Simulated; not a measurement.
# Sc4Zn12, PBE: a self-consistent calculation at fixed positions

Program: an electronic-structure code (development build), plane waves with its own PAW datasets. The cell is a slab in vacuum. It was generated, and needn't be a real material.

## Input

Lengths are in Å, energies in eV and positions fractional. Keys for the starting density, mixing and convergence are left out.

```yaml
crystal:
  lattice:
    - [5.524025, 0.0, 0.0]
    - [0.035714, -4.158827, 0.0]
    - [0.0, 0.0, 24.91551328]
  atoms:
    - { symbol: Sc, position: [0.251388, 0.242126, 0.34374354] }
    - { symbol: Sc, position: [0.747621, 0.240204, 0.53324597] }
    - { symbol: Sc, position: [0.251653, 0.735234, 0.46862462] }
    - { symbol: Sc, position: [0.757411, 0.771848, 0.65884709] }
    - { symbol: Zn, position: [0.756214, 0.251933, 0.34115292] }
    - { symbol: Zn, position: [0.254109, 0.242896, 0.52945921] }
    - { symbol: Zn, position: [0.007506, 0.760274, 0.37394896] }
    - { symbol: Zn, position: [0.505917, 0.751139, 0.56638473] }
    - { symbol: Zn, position: [0.007617, 0.263687, 0.43874335] }
    - { symbol: Zn, position: [0.509036, 0.25018, 0.62621902] }
    - { symbol: Zn, position: [0.769919, 0.753361, 0.4683182] }
    - { symbol: Zn, position: [0.259542, 0.728353, 0.65767459] }
    - { symbol: Zn, position: [0.497696, 0.245442, 0.43945157] }
    - { symbol: Zn, position: [0.010055, 0.251392, 0.62582481] }
    - { symbol: Zn, position: [0.509176, 0.761535, 0.37481166] }
    - { symbol: Zn, position: [0.014316, 0.749207, 0.56250174] }
kpoints:
  mp_grid: { grid: [3, 4, 1], shift: [0.0, 0.0, 0.0] }
magnetization:
  spin_polarized: false
scf:
  occupations: { method: fermi_dirac }
  lower_state_search: "off"
hamiltonian:
  pseudopotentials: { kind: paw }
  xc: pbe
efield:
  axis: 3
  dipole_correction: true
  amplitude: 0.134
basis:
  ecutwfc: 420
```

## Result

- Free energy: -48370.1082 eV per cell, -3023.1318 eV per atom (its zero depends on the PAW datasets)
- Energy extrapolated to zero smearing: -48369.9858 eV per cell
- Valence electrons: 188
- k-points at the start of the run: 7
- Spin: not polarised

Electrons near each atom are the smooth valence density's integral over a sphere (radii in Å: Sc 1.40, Zn 1.40). The spheres may overlap, only waves up to 11 Å⁻¹ are summed, and the values aren't ionic charges.

| Atom | Electrons |
|---|---|
| Sc 1 | 9.74 |
| Sc 2 | 10.00 |
| Sc 3 | 10.07 |
| Sc 4 | 9.72 |
| Zn 5 | 11.35 |
| Zn 6 | 11.76 |
| Zn 7 | 11.60 |
| Zn 8 | 11.71 |
| Zn 9 | 11.76 |
| Zn 10 | 11.63 |
| Zn 11 | 11.70 |
| Zn 12 | 11.41 |
| Zn 13 | 11.70 |
| Zn 14 | 11.58 |
| Zn 15 | 11.57 |
| Zn 16 | 11.72 |

Long-wave Fourier components of the smooth valence density, as its integral over the cell times exp(-iG·r), in electrons:

| h k l | d, Å | Re | Im |
|---|---|---|---|
| 0 0 1 | 24.916 | -147 | 0.51 |
| 0 0 2 | 12.458 | 55.8 | -0.58 |
| 0 0 3 | 8.305 | 22.0 | 0.12 |
| 0 0 4 | 6.229 | -42.8 | 0.58 |
| 1 0 0 | 5.524 | 0.89 | -1.27 |
| 1 0 1 | 5.393 | 2.51 | 0.25 |
| 1 0 -1 | 5.393 | -4.28 | 2.57 |
| 1 0 2 | 5.050 | -2.90 | 0.05 |
| 1 0 -2 | 5.050 | 4.70 | -3.09 |
| 0 0 5 | 4.983 | 14.2 | -1.21 |
| 1 0 3 | 4.599 | 0.20 | -0.03 |
| 1 0 -3 | 4.599 | -2.26 | 2.21 |
| 0 1 0 | 4.159 | 1.12 | -0.17 |
| 0 0 6 | 4.153 | 20.8 | 1.73 |

This state isn't known to be the ground state.
